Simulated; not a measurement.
# Tb2Cs2I2Se6, PBE +U: a self-consistent calculation at fixed positions

Program: an electronic-structure code (development build), plane waves with its own PAW datasets. The cell is a known structure type with other elements put in, at an estimated volume. It was generated, and needn't be a real material.

## Input

Lengths are in Å, energies in eV and positions fractional. Keys for the starting density, mixing and convergence are left out.

```yaml
crystal:
  lattice:
    - [4.354917, 0.0, 0.0]
    - [2.177459, -8.090047, 0.0]
    - [0.0, 0.0, -11.353935]
  atoms:
    - { symbol: Tb, position: [0.0, 0.0, 0.0] }
    - { symbol: Tb, position: [0.0, 0.0, 0.5] }
    - { symbol: Cs, position: [0.74256, 0.51488, 0.75] }
    - { symbol: Cs, position: [0.25744, 0.48512, 0.25] }
    - { symbol: I, position: [0.45839, 0.08322, 0.75] }
    - { symbol: I, position: [0.54161, 0.91678, 0.25] }
    - { symbol: Se, position: [0.3793, 0.2414, 0.95402] }
    - { symbol: Se, position: [0.6207, 0.7586, 0.45402] }
    - { symbol: Se, position: [0.6207, 0.7586, 0.04598] }
    - { symbol: Se, position: [0.3793, 0.2414, 0.54598] }
    - { symbol: Se, position: [0.05984, 0.88032, 0.75] }
    - { symbol: Se, position: [0.94016, 0.11968, 0.25] }
kpoints:
  mp_grid: { grid: [4, 3, 2], shift: [0.5, 0.5, 0.5] }
magnetization:
  spin_polarized: false
scf:
  occupations: { method: fermi_dirac }
hamiltonian:
  pseudopotentials: { kind: paw }
  xc: pbe
  hubbard:
    projectors: all-electron-ortho-atomic
    sites: [{ species: Tb, l: f, u_eff: 4.52 }]
basis:
  ecutwfc: 420
```

## Result

- Free energy: -79062.9182 eV per cell, -6588.5765 eV per atom (its zero depends on the PAW datasets)
- Energy extrapolated to zero smearing: -79062.7054 eV per cell
- Valence electrons: 186
- k-points at the start of the run: 12 (the crystal's symmetry wasn't imposed)
- Spin: not polarised

Electrons near each atom are the smooth valence density's integral over a sphere (radii in Å: Tb 1.40, Cs 1.40, I 1.40, Se 1.40). The spheres may overlap, only waves up to 11 Å⁻¹ are summed, and the values aren't ionic charges.

| Atom | Electrons |
|---|---|
| Tb 1 | 16.71 |
| Tb 2 | 16.71 |
| Cs 3 | 6.69 |
| Cs 4 | 6.69 |
| I 5 | 15.13 |
| I 6 | 15.13 |
| Se 7 | 15.01 |
| Se 8 | 15.01 |
| Se 9 | 15.01 |
| Se 10 | 15.01 |
| Se 11 | 15.06 |
| Se 12 | 15.06 |

Eigenvalues of the Hubbard occupation matrices (for one spin):

- Tb 1 4f: 0.01 0.02 0.23 1.00 1.00 1.00 1.00
- Tb 2 4f: 0.01 0.02 0.23 1.00 1.00 1.00 1.00

Long-wave Fourier components of the smooth valence density, as its integral over the cell times exp(-iG·r), in electrons:

| h k l | d, Å | Re | Im |
|---|---|---|---|
| 0 1 0 | 8.090 | 72.0 | 0.00 |
| 0 1 1 | 6.589 | 10.2 | 0.00 |
| 0 1 -1 | 6.589 | -10.2 | 0.00 |
| 0 0 2 | 5.677 | 10.1 | 0.00 |
| 0 1 2 | 4.647 | 0.36 | 0.00 |
| 0 1 -2 | 4.647 | 0.36 | 0.00 |
| 1 1 0 | 4.205 | -9.98 | 0.00 |
| 1 0 0 | 4.205 | -9.98 | 0.00 |
| 0 2 0 | 4.045 | 0.07 | 0.00 |
| 1 1 1 | 3.943 | -16.3 | 0.00 |
| 1 1 -1 | 3.943 | 16.3 | 0.00 |
| 1 0 1 | 3.943 | 16.3 | 0.00 |
| 1 0 -1 | 3.943 | -16.3 | 0.00 |
| 0 2 1 | 3.810 | -1.11 | 0.00 |

This state isn't known to be the ground state.
